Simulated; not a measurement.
# SnLi8O6, a composed functional: a self-consistent calculation at fixed positions

Program: an electronic-structure code (development build), plane waves with its own PAW datasets. The cell is a slab in vacuum. It was generated, and needn't be a real material.

## Input

Lengths are in Å, energies in eV and positions fractional. Keys for the starting density, mixing and convergence are left out.

```yaml
crystal:
  lattice:
    - [5.438602, 0.0, 0.0]
    - [-2.715889, -5.274019, 0.0]
    - [0.0, 0.0, 21.01133567]
  atoms:
    - { symbol: Sn, position: [0.321209, 0.803638, 0.5735381] }
    - { symbol: Li, position: [0.789073, 0.100199, 0.59545647] }
    - { symbol: Li, position: [0.889991, 0.261535, 0.45123426] }
    - { symbol: Li, position: [0.347011, 0.178974, 0.52393842] }
    - { symbol: Li, position: [0.834507, 0.495835, 0.5494118] }
    - { symbol: Li, position: [0.362069, 0.56995, 0.47760158] }
    - { symbol: Li, position: [0.909143, 0.656927, 0.40454354] }
    - { symbol: Li, position: [0.387602, 0.9505, 0.43056988] }
    - { symbol: Li, position: [0.85955, 0.886333, 0.5018148] }
    - { symbol: O, position: [0.629116, 0.10838, 0.52179499] }
    - { symbol: O, position: [0.176014, 0.194105, 0.44249394] }
    - { symbol: O, position: [0.125372, 0.038251, 0.58850515] }
    - { symbol: O, position: [0.630262, 0.734039, 0.40466972] }
    - { symbol: O, position: [0.082454, 0.641427, 0.48807369] }
    - { symbol: O, position: [0.515457, 0.573419, 0.55499192] }
kpoints:
  mp_grid: { grid: [4, 4, 1], shift: [0.0, 0.0, 0.0] }
magnetization:
  spin_polarized: false
scf:
  occupations: { method: gaussian, width: 0.2548 }
  lower_state_search: "off"
hamiltonian:
  pseudopotentials: { kind: paw }
  xc: { exchange: r2scan, correlation: pbe }
efield:
  axis: 3
  dipole_correction: true
basis:
  ecutwfc: 500
```

## Result

- Free energy: -11094.5305 eV per cell, -739.6354 eV per atom (its zero depends on the PAW datasets)
- Energy extrapolated to zero smearing: -11094.4219 eV per cell
- Valence electrons: 74
- k-points at the start of the run: 10
- Spin: not polarised

Electrons near each atom are the smooth valence density's integral over a sphere (radii in Å: Sn 1.40, Li 1.40, O 0.95). The spheres may overlap, only waves up to 11 Å⁻¹ are summed, and the values aren't ionic charges.

| Atom | Electrons |
|---|---|
| Sn 1 | 12.43 |
| Li 2 | 3.44 |
| Li 3 | 3.57 |
| Li 4 | 4.66 |
| Li 5 | 3.70 |
| Li 6 | 4.37 |
| Li 7 | 3.31 |
| Li 8 | 2.74 |
| Li 9 | 2.99 |
| O 10 | 5.78 |
| O 11 | 5.58 |
| O 12 | 5.63 |
| O 13 | 5.51 |
| O 14 | 5.77 |
| O 15 | 5.65 |

Long-wave Fourier components of the smooth valence density, as the integral over the cell of the density times exp(-iG·r), in electrons:

| h k l | d, Å | Re | Im |
|---|---|---|---|
| 0 0 1 | 21.011 | -67.5 | 5.01 |
| 0 0 2 | 10.506 | 50.0 | -8.84 |
| 0 0 3 | 7.004 | -27.2 | 10.7 |
| 0 1 0 | 5.274 | 7.39 | 12.3 |
| 0 0 4 | 5.253 | 5.57 | -10.5 |
| 0 1 1 | 5.115 | -6.99 | -6.50 |
| 0 1 -1 | 5.115 | -5.32 | -14.4 |
| 1 0 0 | 4.835 | -4.45 | -9.58 |
| 1 -1 0 | 4.833 | -2.50 | 2.44 |
| 0 1 2 | 4.713 | 5.04 | -0.74 |
| 0 1 -2 | 4.713 | 0.76 | 11.9 |
| 1 0 1 | 4.712 | 8.75 | 7.22 |
| 1 0 -1 | 4.712 | -0.81 | 10.4 |
| 1 -1 1 | 4.710 | 4.46 | -6.82 |

This state isn't known to be the ground state.
